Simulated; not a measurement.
# Te4ZrC2, a composed functional: a self-consistent calculation at fixed positions

Program: an electronic-structure code (development build), plane waves with its own PAW datasets. The cell is a known structure type with other elements put in, at an estimated volume, with no exact symmetry. It was generated, and needn't be a real material.

## Input

Lengths are in Å, energies in eV and positions fractional. Keys for the starting density, mixing and convergence are left out.

```yaml
crystal:
  lattice:
    - [0.09197353, 5.9899415, -0.07636983]
    - [5.97703594, 0.09197353, -0.09283364]
    - [3.12878917, 3.11852132, -6.12544185]
  atoms:
    - { symbol: Te, position: [0.403268, 0.381454, 0.735058] }
    - { symbol: Te, position: [0.605418, 0.113271, 0.25935] }
    - { symbol: Te, position: [0.882702, 0.878004, 0.773387] }
    - { symbol: Te, position: [0.138871, 0.642174, 0.230128] }
    - { symbol: Zr, position: [0.973963, 0.979172, 0.031764] }
    - { symbol: C, position: [0.771, 0.254909, 0.485201] }
    - { symbol: C, position: [0.512881, 0.535241, 0.982849] }
kpoints:
  mp_grid: { grid: [4, 4, 3], shift: [0.5, 0.5, 0.0] }
magnetization:
  spin_polarized: false
scf:
  occupations: { method: fermi_dirac }
  lower_state_search: "off"
hamiltonian:
  pseudopotentials: { kind: paw }
  xc: { exchange: { pbe: 0.77, slater: 0.23 }, correlation: lda }
basis:
  ecutwfc: 420
```

## Result

- Free energy: -32653.4630 eV per cell, -4664.7804 eV per atom (its zero depends on the PAW datasets)
- Energy extrapolated to zero smearing: -32653.4442 eV per cell
- Valence electrons: 84
- k-points at the start of the run: 24
- Spin: not polarised

Electrons near each atom are the smooth valence density's integral over a sphere (radii in Å: Te 1.40, Zr 1.40, C 1.06). The spheres may overlap, only waves up to 11 Å⁻¹ are summed, and the values aren't ionic charges.

| Atom | Electrons |
|---|---|
| Te 1 | 14.01 |
| Te 2 | 14.15 |
| Te 3 | 14.15 |
| Te 4 | 14.24 |
| Zr 5 | 10.53 |
| C 6 | 3.12 |
| C 7 | 3.16 |

Long-wave Fourier components of the smooth valence density, as its integral over the cell times exp(-iG·r), in electrons:

| h k l | d, Å | Re | Im |
|---|---|---|---|
| 0 0 1 | 6.037 | 11.2 | -1.97 |
| 0 1 1 | 5.420 | 7.93 | 4.95 |
| 1 0 1 | 5.417 | 6.80 | -2.58 |
| 1 0 0 | 5.311 | 3.29 | 4.36 |
| 0 1 0 | 5.290 | 7.40 | 0.52 |
| 1 1 1 | 4.293 | 8.35 | 5.29 |
| 1 -1 0 | 4.166 | 7.83 | -1.85 |
| 1 1 2 | 3.567 | 9.65 | -43.1 |
| 1 -1 -1 | 3.435 | 10.6 | -40.3 |
| 1 1 0 | 3.435 | 14.6 | 42.1 |
| 1 -1 1 | 3.422 | 12.6 | 40.8 |
| 0 1 2 | 3.386 | 2.74 | 0.86 |
| 1 0 2 | 3.379 | 0.83 | 2.20 |
| 1 0 -1 | 3.302 | 8.88 | 0.11 |

This state isn't known to be the ground state.
